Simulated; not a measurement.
# LaB6, PBE: a self-consistent calculation at fixed positions

Program: an electronic-structure code (development build), plane waves with its own PAW datasets. The cell is a known structure type with other elements put in, at an estimated volume, with no exact symmetry. It was generated, and needn't be a real material.

## Input

Lengths are in Å, energies in eV and positions fractional. Keys for the starting density, mixing and convergence are left out.

```yaml
crystal:
  lattice:
    - [4.17543348, 0.01624128, -0.02792617]
    - [0.01624128, 4.17547059, -0.02146277]
    - [-0.02792617, -0.02146277, 4.14370129]
  atoms:
    - { symbol: La, position: [0.006675, 0.995887, 0.998735] }
    - { symbol: B, position: [0.202831, 0.502895, 0.496219] }
    - { symbol: B, position: [0.498401, 0.203653, 0.503473] }
    - { symbol: B, position: [0.808206, 0.488407, 0.498438] }
    - { symbol: B, position: [0.504866, 0.810575, 0.495088] }
    - { symbol: B, position: [0.500888, 0.50293, 0.20109] }
    - { symbol: B, position: [0.49463, 0.495973, 0.793957] }
kpoints:
  mp_grid: { grid: [4, 4, 4], shift: [0.5, 0.0, 0.5] }
magnetization:
  spin_polarized: false
scf:
  occupations: { method: fermi_dirac }
  lower_state_search: "off"
hamiltonian:
  pseudopotentials: { kind: paw }
  xc: pbe
basis:
  ecutwfc: 420
```

## Result

- Free energy: -7189.3733 eV per cell, -1027.0533 eV per atom (its zero depends on the PAW datasets)
- Energy extrapolated to zero smearing: -7189.3482 eV per cell
- Valence electrons: 29
- k-points at the start of the run: 32
- Spin: not polarised

Electrons near each atom are the smooth valence density's integral over a sphere (radii in Å: La 1.40, B 1.15). The spheres may overlap, only waves up to 11 Å⁻¹ are summed, and the values aren't ionic charges.

| Atom | Electrons |
|---|---|
| La 1 | 8.20 |
| B 2 | 3.60 |
| B 3 | 3.64 |
| B 4 | 3.49 |
| B 5 | 3.47 |
| B 6 | 3.54 |
| B 7 | 3.56 |

Long-wave Fourier components of the smooth valence density, as its integral over the cell times exp(-iG·r), in electrons:

| h k l | d, Å | Re | Im |
|---|---|---|---|
| 0 1 0 | 4.175 | -0.63 | -0.03 |
| 1 0 0 | 4.175 | -0.65 | -0.33 |
| 0 0 1 | 4.143 | -0.79 | -0.02 |
| 1 1 0 | 2.964 | 4.90 | 0.07 |
| 1 0 -1 | 2.961 | 4.90 | -0.18 |
| 0 1 -1 | 2.956 | 4.78 | 0.18 |
| 1 -1 0 | 2.941 | 4.68 | -0.20 |
| 0 1 1 | 2.926 | 4.94 | 0.29 |
| 1 0 1 | 2.921 | 4.84 | -0.15 |
| 1 1 -1 | 2.430 | 4.59 | -0.15 |
| 1 -1 -1 | 2.401 | 4.34 | -0.23 |
| 1 -1 1 | 2.396 | 4.45 | -0.13 |
| 1 1 1 | 2.392 | 4.15 | -0.06 |
| 0 2 0 | 2.088 | 3.20 | 0.26 |

This state isn't known to be the ground state.
